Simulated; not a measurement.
# Ge2BLi3, a composed functional: a self-consistent calculation at fixed positions

Program: an electronic-structure code (development build), plane waves with its own PAW datasets. The cell is a crystal's, with a point defect. It was generated, and needn't be a real material.

## Input

Lengths are in Å, energies in eV and positions fractional. Keys for the starting density, mixing and convergence are left out.

```yaml
crystal:
  lattice:
    - [4.532552, -0.019473, 0.10515]
    - [-2.28314, 3.733933, -0.067222]
    - [-2.127937, 1.22798, 5.748499]
  atoms:
    - { symbol: Ge, position: [0.417033, 0.6011, 0.226088] }
    - { symbol: Ge, position: [0.263737, 0.731044, 0.799626] }
    - { symbol: B, position: [0.127147, 0.879598, 0.366958] }
    - { symbol: Li, position: [0.852273, 0.172649, 0.513028] }
    - { symbol: Li, position: [0.995762, 0.002557, 0.981617] }
    - { symbol: Li, position: [0.53448, 0.452304, 0.626264] }
kpoints:
  mp_grid: { grid: [5, 5, 3], shift: [0.0, 0.0, 0.0] }
magnetization:
  spin_polarized: false
scf:
  occupations: { method: fermi_dirac }
  lower_state_search: "off"
hamiltonian:
  pseudopotentials: { kind: paw }
  xc: { exchange: { pbe: 0.42, rpw86: 0.58 }, correlation: lda }
basis:
  ecutwfc: 420
```

## Result

- Free energy: -9482.6030 eV per cell, -1580.4338 eV per atom (its zero depends on the PAW datasets)
- Energy extrapolated to zero smearing: -9482.5710 eV per cell
- Valence electrons: 40
- k-points at the start of the run: 38
- Spin: not polarised

Electrons near each atom are the smooth valence density's integral over a sphere (radii in Å: Ge 1.40, B 1.15, Li 1.40). The spheres may overlap, only waves up to 11 Å⁻¹ are summed, and the values aren't ionic charges.

| Atom | Electrons |
|---|---|
| Ge 1 | 12.84 |
| Ge 2 | 12.98 |
| B 3 | 2.32 |
| Li 4 | 2.63 |
| Li 5 | 2.77 |
| Li 6 | 2.85 |

Long-wave Fourier components of the smooth valence density, as its integral over the cell times exp(-iG·r), in electrons:

| h k l | d, Å | Re | Im |
|---|---|---|---|
| 0 0 1 | 5.801 | 2.32 | 0.12 |
| 1 0 0 | 3.793 | -7.76 | -15.5 |
| 1 -1 -1 | 3.755 | -7.82 | 15.4 |
| 0 1 0 | 3.647 | -7.53 | 15.8 |
| 1 -1 0 | 3.608 | -3.17 | 11.1 |
| 1 0 -1 | 3.477 | -3.68 | -11.2 |
| 0 1 1 | 3.414 | -2.32 | 10.6 |
| 1 0 1 | 2.939 | 3.19 | 1.07 |
| 0 0 2 | 2.901 | -13.5 | 2.41 |
| 0 1 -1 | 2.840 | 2.32 | 0.24 |
| 1 -1 -2 | 2.835 | 2.84 | -0.47 |
| 1 -1 1 | 2.652 | 5.23 | -9.17 |
| 1 0 -2 | 2.537 | 5.33 | 8.33 |
| 0 1 2 | 2.533 | 4.93 | -9.53 |

This state isn't known to be the ground state.
